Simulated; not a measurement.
# Ag4Pd6, a composed functional: a self-consistent calculation at fixed positions

Program: an electronic-structure code (development build), plane waves with its own PAW datasets. The cell is a known structure type with other elements put in, at an estimated volume. It was generated, and needn't be a real material.

## Input

Lengths are in Å, energies in eV and positions fractional. Keys for the starting density, mixing and convergence are left out.

```yaml
crystal:
  lattice:
    - [0.0, 5.281343, 0.0]
    - [2.6566, -2.640672, 4.650935]
    - [4.361413, 0.0, -4.650935]
  atoms:
    - { symbol: Ag, position: [0.438, 0.16, 0.135] }
    - { symbol: Ag, position: [0.722, 0.16, 0.635] }
    - { symbol: Ag, position: [0.839, 0.0, 0.0] }
    - { symbol: Ag, position: [0.161, 0.0, 0.5] }
    - { symbol: Pd, position: [0.074, 0.426, 0.474] }
    - { symbol: Pd, position: [0.352, 0.426, 0.974] }
    - { symbol: Pd, position: [0.518, 0.78, 0.299] }
    - { symbol: Pd, position: [0.262, 0.78, 0.799] }
    - { symbol: Pd, position: [0.924, 0.562, 0.081] }
    - { symbol: Pd, position: [0.638, 0.562, 0.581] }
kpoints:
  mp_grid: { grid: [3, 2, 2], shift: [0, 0, 0] }
magnetization:
  spin_polarized: false
scf:
  occupations: { method: gaussian, width: 0.0975 }
hamiltonian:
  pseudopotentials: { kind: paw }
  xc:
    exchange: pbe
    correlation: pbe
    exx: { coeff: 0.242, omega: 0.107 }
basis:
  ecutwfc: 420
```

## Result

The hybrid ran on the mesh above. Its free energy and density were then corrected to a 4×4×3 mesh, by adding the change that a PBE run showed between the two meshes.

- Free energy: -72222.5472 eV per cell, -7222.2547 eV per atom (its zero depends on the PAW datasets)
- Valence electrons: 184
- k-points at the start of the run: 8
- Spin: not polarised

Electrons near each atom are the smooth valence density's integral over a sphere (radii in Å: Ag 1.40, Pd 1.40). The spheres may overlap, only waves up to 11 Å⁻¹ are summed, and the values aren't ionic charges.

| Atom | Electrons |
|---|---|
| Ag 1 | 18.34 |
| Ag 2 | 18.34 |
| Ag 3 | 18.04 |
| Ag 4 | 18.04 |
| Pd 5 | 17.49 |
| Pd 6 | 17.48 |
| Pd 7 | 17.42 |
| Pd 8 | 17.43 |
| Pd 9 | 17.19 |
| Pd 10 | 17.19 |

Long-wave Fourier components of the smooth valence density, as its integral over the cell times exp(-iG·r), in electrons:

| h k l | d, Å | Re | Im |
|---|---|---|---|
| 0 1 0 | 5.119 | -0.09 | 0.57 |
| 1 -1 0 | 4.694 | -8.57 | 3.98 |
| 1 0 0 | 4.694 | -8.56 | -3.99 |
| 1 0 -1 | 3.987 | -3.57 | -8.16 |
| 1 -1 1 | 3.987 | 3.56 | -8.17 |
| 1 0 1 | 3.498 | -6.67 | 5.07 |
| 1 -1 -1 | 3.498 | 6.67 | 5.07 |
| 0 0 2 | 3.047 | 38.0 | -24.3 |
| 0 1 -2 | 3.041 | 12.5 | -22.5 |
| 1 1 -1 | 2.882 | -2.69 | 4.66 |
| 1 -2 1 | 2.882 | 2.69 | 4.66 |
| 1 1 0 | 2.866 | 2.49 | 0.98 |
| 1 -2 0 | 2.866 | 2.48 | -0.98 |
| 1 0 -2 | 2.729 | -0.17 | -3.89 |

This state isn't known to be the ground state.
